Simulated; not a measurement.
# Ca6Cr2O2, r2SCAN +U: a self-consistent calculation at fixed positions

Program: an electronic-structure code (development build), plane waves with its own PAW datasets. The cell is a known structure type with other elements put in, at an estimated volume. It was generated, and needn't be a real material.

## Input

Lengths are in Å, energies in eV and positions fractional. Keys for the starting density, mixing and convergence are left out.

```yaml
crystal:
  lattice:
    - [4.60696715, 0.0, 0.0]
    - [0.0, 4.60696715, 0.0]
    - [0.0, 0.0, 9.21393431]
  atoms:
    - { symbol: Ca, position: [0.0, 0.5, 0.25] }
    - { symbol: Ca, position: [0.0, 0.5, 0.75] }
    - { symbol: Ca, position: [0.5, 0.0, 0.25] }
    - { symbol: Ca, position: [0.5, 0.0, 0.75] }
    - { symbol: Ca, position: [0.5, 0.5, 0.0] }
    - { symbol: Ca, position: [0.5, 0.5, 0.5] }
    - { symbol: Cr, position: [0.0, 0.0, 0.0] }
    - { symbol: Cr, position: [0.0, 0.0, 0.5] }
    - { symbol: O, position: [0.5, 0.5, 0.25] }
    - { symbol: O, position: [0.5, 0.5, 0.75] }
kpoints:
  mp_grid: { grid: [4, 4, 2], shift: [0.5, 0.5, 0.5] }
magnetization:
  spin_polarized: true
scf:
  occupations: { method: gaussian, width: 0.0104 }
hamiltonian:
  pseudopotentials: { kind: paw }
  xc: r2scan
  hubbard:
    projectors: all-electron-ortho-atomic
    sites: [{ species: Cr, l: d, u_eff: 1.99 }]
basis:
  ecutwfc: 500
```

## Result

- Free energy: -18836.3409 eV per cell, -1883.6341 eV per atom (its zero depends on the PAW datasets)
- Energy extrapolated to zero smearing: -18836.3409 eV per cell
- Valence electrons: 100
- k-points at the start of the run: 16 (the crystal's symmetry wasn't imposed)
- Spin: collinear
- Total spin moment of the cell: about 0.0 μB

Electrons near each atom are the smooth valence density's integral over a sphere (radii in Å: Ca 1.40, Cr 1.40, O 0.95). The spheres may overlap, only waves up to 11 Å⁻¹ are summed, and the values aren't ionic charges. The spin moments are the program's own, from other spheres that don't overlap.

| Atom | Electrons | Spin moment, μB |
|---|---|---|
| Ca 1 | 8.64 | 0.00 |
| Ca 2 | 8.64 | 0.00 |
| Ca 3 | 8.64 | 0.00 |
| Ca 4 | 8.64 | 0.00 |
| Ca 5 | 8.65 | -0.02 |
| Ca 6 | 8.65 | 0.02 |
| Cr 7 | 13.02 | 4.47 |
| Cr 8 | 13.02 | -4.47 |
| O 9 | 5.77 | 0.00 |
| O 10 | 5.77 | 0.00 |

Long-wave Fourier components of the smooth valence density, as its integral over the cell times exp(-iG·r), in electrons:

| h k l | d, Å | Re | Im |
|---|---|---|---|
| 0 0 2 | 4.607 | -2.17 | 0.00 |
| 0 1 0 | 4.607 | -2.35 | 0.00 |
| 1 0 0 | 4.607 | -2.35 | 0.00 |
| 0 1 2 | 3.258 | 17.3 | 0.00 |
| 0 1 -2 | 3.258 | 17.3 | 0.00 |
| 1 0 2 | 3.258 | 17.3 | 0.00 |
| 1 0 -2 | 3.258 | 17.3 | 0.00 |
| 1 1 0 | 3.258 | 17.2 | 0.00 |
| 1 -1 0 | 3.258 | 17.2 | 0.00 |
| 1 1 2 | 2.660 | 38.8 | 0.00 |
| 1 1 -2 | 2.660 | 38.8 | 0.00 |
| 1 -1 2 | 2.660 | 38.8 | 0.00 |
| 1 -1 -2 | 2.660 | 38.8 | 0.00 |
| 0 0 4 | 2.304 | 49.1 | 0.00 |

This state isn't known to be the ground state.
